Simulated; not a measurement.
# Pd2InDy, PBE: a self-consistent calculation at fixed positions

Program: an electronic-structure code (development build), plane waves with its own PAW datasets. The cell matches entry 1524285 of the Crystallography Open Database, at 1.022 times its volume per atom.

## Input

Lengths are in Å, energies in eV and positions fractional. Keys for the starting density, mixing and convergence are left out.

```yaml
crystal:
  lattice:
    - [0.0, 3.384613, 3.384613]
    - [3.384613, 0.0, 3.384613]
    - [3.384613, 3.384613, 0.0]
  atoms:
    - { symbol: Pd, position: [0.25, 0.25, 0.25] }
    - { symbol: Pd, position: [0.75, 0.75, 0.75] }
    - { symbol: In, position: [0.0, 0.0, 0.0] }
    - { symbol: Dy, position: [0.5, 0.5, 0.5] }
kpoints:
  mp_grid: { grid: [5, 5, 5], shift: [0.0, 0.0, 0.0] }
magnetization:
  spin_polarized: false
scf:
  occupations: { method: fermi_dirac }
  lower_state_search: "off"
hamiltonian:
  pseudopotentials: { kind: paw }
  xc: pbe
basis:
  ecutwfc: 420
```

## Result

- Free energy: -30148.2624 eV per cell, -7537.0656 eV per atom (its zero depends on the PAW datasets)
- Energy extrapolated to zero smearing: -30147.8509 eV per cell
- Valence electrons: 69
- k-points at the start of the run: 10
- Spin: not polarised

Electrons near each atom are the smooth valence density's integral over a sphere (radii in Å: Pd 1.40, In 1.40, Dy 1.40). The spheres may overlap, only waves up to 11 Å⁻¹ are summed, and the values aren't ionic charges.

| Atom | Electrons |
|---|---|
| Pd 1 | 17.28 |
| Pd 2 | 17.28 |
| In 3 | 11.53 |
| Dy 4 | 18.02 |

Long-wave Fourier components of the smooth valence density, as the integral over the cell of the density times exp(-iG·r), in electrons:

| h k l | d, Å | Re | Im |
|---|---|---|---|
| 0 0 1 | 3.908 | -5.67 | 0.00 |
| 0 1 0 | 3.908 | -5.67 | 0.00 |
| 1 0 0 | 3.908 | -5.67 | 0.00 |
| 1 1 1 | 3.908 | -5.67 | 0.00 |
| 0 1 1 | 3.385 | -3.43 | 0.00 |
| 1 0 1 | 3.385 | -3.43 | 0.00 |
| 1 1 0 | 3.385 | -3.43 | 0.00 |
| 1 2 1 | 2.393 | 35.2 | 0.00 |
| 2 1 1 | 2.393 | 35.2 | 0.00 |
| 0 1 -1 | 2.393 | 35.2 | 0.00 |
| 1 0 -1 | 2.393 | 35.2 | 0.00 |
| 1 1 2 | 2.393 | 35.2 | 0.00 |
| 1 -1 0 | 2.393 | 35.2 | 0.00 |
| 0 1 2 | 2.041 | -4.01 | 0.00 |

This state isn't known to be the ground state. Spin polarisation was switched off, and a magnetic state may lie much lower.
